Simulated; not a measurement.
# Bi4Cl4S4, PBE: a self-consistent calculation at fixed positions

Program: an electronic-structure code (development build), plane waves with its own PAW datasets. The cell is strained, with displaced atoms. It was generated, and needn't be a real material.

## Input

Lengths are in Å, energies in eV and positions fractional. Keys for the starting density, mixing and convergence are left out.

```yaml
crystal:
  lattice:
    - [7.471922, -0.008501, -0.016702]
    - [-0.010897, 9.551603, 0.029285]
    - [-0.008676, 0.011868, 3.884833]
  atoms:
    - { symbol: Bi, position: [0.127323, 0.128187, 0.266183] }
    - { symbol: Bi, position: [0.846153, 0.867861, 0.77393] }
    - { symbol: Bi, position: [0.660381, 0.377429, 0.244313] }
    - { symbol: Bi, position: [0.382785, 0.629085, 0.732353] }
    - { symbol: Cl, position: [0.518341, 0.770927, 0.253439] }
    - { symbol: Cl, position: [0.494304, 0.195272, 0.710059] }
    - { symbol: Cl, position: [0.012368, 0.701882, 0.205092] }
    - { symbol: Cl, position: [0.997654, 0.302218, 0.723533] }
    - { symbol: S, position: [0.795211, 0.038993, 0.20959] }
    - { symbol: S, position: [0.209025, 0.969844, 0.796644] }
    - { symbol: S, position: [0.259505, 0.455893, 0.235867] }
    - { symbol: S, position: [0.72799, 0.533956, 0.756027] }
kpoints:
  mp_grid: { grid: [3, 2, 5], shift: [0.0, 0.5, 0.0] }
magnetization:
  spin_polarized: false
scf:
  occupations: { method: fermi_dirac }
  lower_state_search: "off"
hamiltonian:
  pseudopotentials: { kind: paw }
  xc: pbe
basis:
  ecutwfc: 420
```

## Result

- Free energy: -57516.3186 eV per cell, -4793.0265 eV per atom (its zero depends on the PAW datasets)
- Energy extrapolated to zero smearing: -57516.3183 eV per cell
- Valence electrons: 112
- k-points at the start of the run: 15
- Spin: not polarised

Electrons near each atom are the smooth valence density's integral over a sphere (radii in Å: Bi 1.40, Cl 1.28, S 1.32). The spheres may overlap, only waves up to 11 Å⁻¹ are summed, and the values aren't ionic charges.

| Atom | Electrons |
|---|---|
| Bi 1 | 12.80 |
| Bi 2 | 12.76 |
| Bi 3 | 12.72 |
| Bi 4 | 12.73 |
| Cl 5 | 6.32 |
| Cl 6 | 6.20 |
| Cl 7 | 6.23 |
| Cl 8 | 6.26 |
| S 9 | 5.44 |
| S 10 | 5.38 |
| S 11 | 5.21 |
| S 12 | 5.43 |

Long-wave Fourier components of the smooth valence density, as its integral over the cell times exp(-iG·r), in electrons:

| h k l | d, Å | Re | Im |
|---|---|---|---|
| 0 1 0 | 9.552 | -1.45 | 0.31 |
| 1 0 0 | 7.472 | 1.67 | 3.60 |
| 1 -1 0 | 5.891 | 19.9 | 2.30 |
| 1 1 0 | 5.879 | 17.3 | -4.31 |
| 0 2 0 | 4.776 | -4.10 | -1.80 |
| 1 -2 0 | 4.028 | 25.6 | -2.79 |
| 1 2 0 | 4.020 | -23.2 | 2.70 |
| 0 0 1 | 3.885 | 1.45 | -0.11 |
| 2 0 0 | 3.736 | -1.98 | -1.35 |
| 0 1 1 | 3.606 | -11.5 | 4.16 |
| 0 1 -1 | 3.591 | 14.7 | 2.68 |
| 2 -1 0 | 3.482 | 21.9 | -1.76 |
| 2 1 0 | 3.477 | -21.9 | 1.41 |
| 1 0 -1 | 3.453 | 3.05 | 5.41 |

This state isn't known to be the ground state.
